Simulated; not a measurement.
# O6La2V2, r2SCAN: a self-consistent calculation at fixed positions

Program: an electronic-structure code (development build), plane waves with its own PAW datasets. The cell is a slab in vacuum. It was generated, and needn't be a real material.

## Input

Lengths are in Å, energies in eV and positions fractional. Keys for the starting density, mixing and convergence are left out.

```yaml
crystal:
  lattice:
    - [3.783635, 0.0, 0.0]
    - [-0.006288, 3.792639, 0.0]
    - [0.0, 0.0, 22.70424634]
  atoms:
    - { symbol: O, position: [0.497476, 0.99718, 0.45785529], spin: 0.0 }
    - { symbol: O, position: [0.501143, 0.007955, 0.62505743], spin: 0.0 }
    - { symbol: O, position: [0.495751, 0.493955, 0.37597277], spin: 0.0 }
    - { symbol: O, position: [0.497727, 0.50558, 0.54045894], spin: 0.0 }
    - { symbol: O, position: [0.001549, 0.497259, 0.4585597], spin: 0.0 }
    - { symbol: O, position: [0.990064, 0.503888, 0.62561334], spin: 0.0 }
    - { symbol: La, position: [0.003073, 0.997147, 0.37437931], spin: 0.0 }
    - { symbol: La, position: [0.000803, 0.996265, 0.54232065], spin: 0.0 }
    - { symbol: V, position: [0.492249, 0.50705, 0.45888481], spin: 2.0 }
    - { symbol: V, position: [0.486931, 0.492744, 0.62562069], spin: 2.0 }
kpoints:
  mp_grid: { grid: [5, 5, 1], shift: [0.0, 0.0, 0.0] }
magnetization:
  spin_polarized: true
scf:
  occupations: { method: fermi_dirac }
hamiltonian:
  pseudopotentials: { kind: paw }
  xc: r2scan
efield:
  axis: 3
  dipole_correction: true
basis:
  ecutwfc: 500
```

## Result

- Free energy: -21788.4550 eV per cell, -2178.8455 eV per atom (its zero depends on the PAW datasets)
- Energy extrapolated to zero smearing: -21788.3781 eV per cell
- Valence electrons: 84
- k-points at the start of the run: 13
- Spin: collinear
- Total spin moment of the cell: about -0.7 μB

Electrons near each atom are the smooth valence density's integral over a sphere (radii in Å: O 0.95, La 1.40, V 1.40). The spheres may overlap, only waves up to 11 Å⁻¹ are summed, and the values aren't ionic charges. The spin moments are the program's own, from other spheres that don't overlap.

| Atom | Electrons | Spin moment, μB |
|---|---|---|
| O 1 | 5.84 | 0.00 |
| O 2 | 5.77 | -0.04 |
| O 3 | 5.72 | -0.01 |
| O 4 | 5.84 | -0.01 |
| O 5 | 5.85 | 0.01 |
| O 6 | 5.77 | -0.05 |
| La 7 | 8.12 | -0.12 |
| La 8 | 8.17 | -0.01 |
| V 9 | 14.10 | -1.22 |
| V 10 | 13.34 | 1.12 |

Long-wave Fourier components of the smooth valence density, as its integral over the cell times exp(-iG·r), in electrons:

| h k l | d, Å | Re | Im |
|---|---|---|---|
| 0 0 1 | 22.704 | -69.5 | 3.73 |
| 0 0 2 | 11.352 | 34.8 | -4.27 |
| 0 0 3 | 7.568 | 0.02 | -0.11 |
| 0 0 4 | 5.676 | -17.9 | 8.05 |
| 0 0 5 | 4.541 | 14.7 | -15.4 |
| 0 1 0 | 3.793 | -18.1 | 0.08 |
| 0 0 6 | 3.784 | 0.45 | 18.0 |
| 1 0 0 | 3.784 | -18.1 | -1.36 |
| 0 1 1 | 3.741 | 15.5 | -4.45 |
| 0 1 -1 | 3.741 | 14.8 | 3.96 |
| 1 0 1 | 3.732 | 15.1 | -2.97 |
| 1 0 -1 | 3.732 | 15.2 | 5.25 |
| 0 1 2 | 3.597 | -8.46 | 5.09 |
| 0 1 -2 | 3.597 | -7.45 | -3.85 |

This state isn't known to be the ground state.
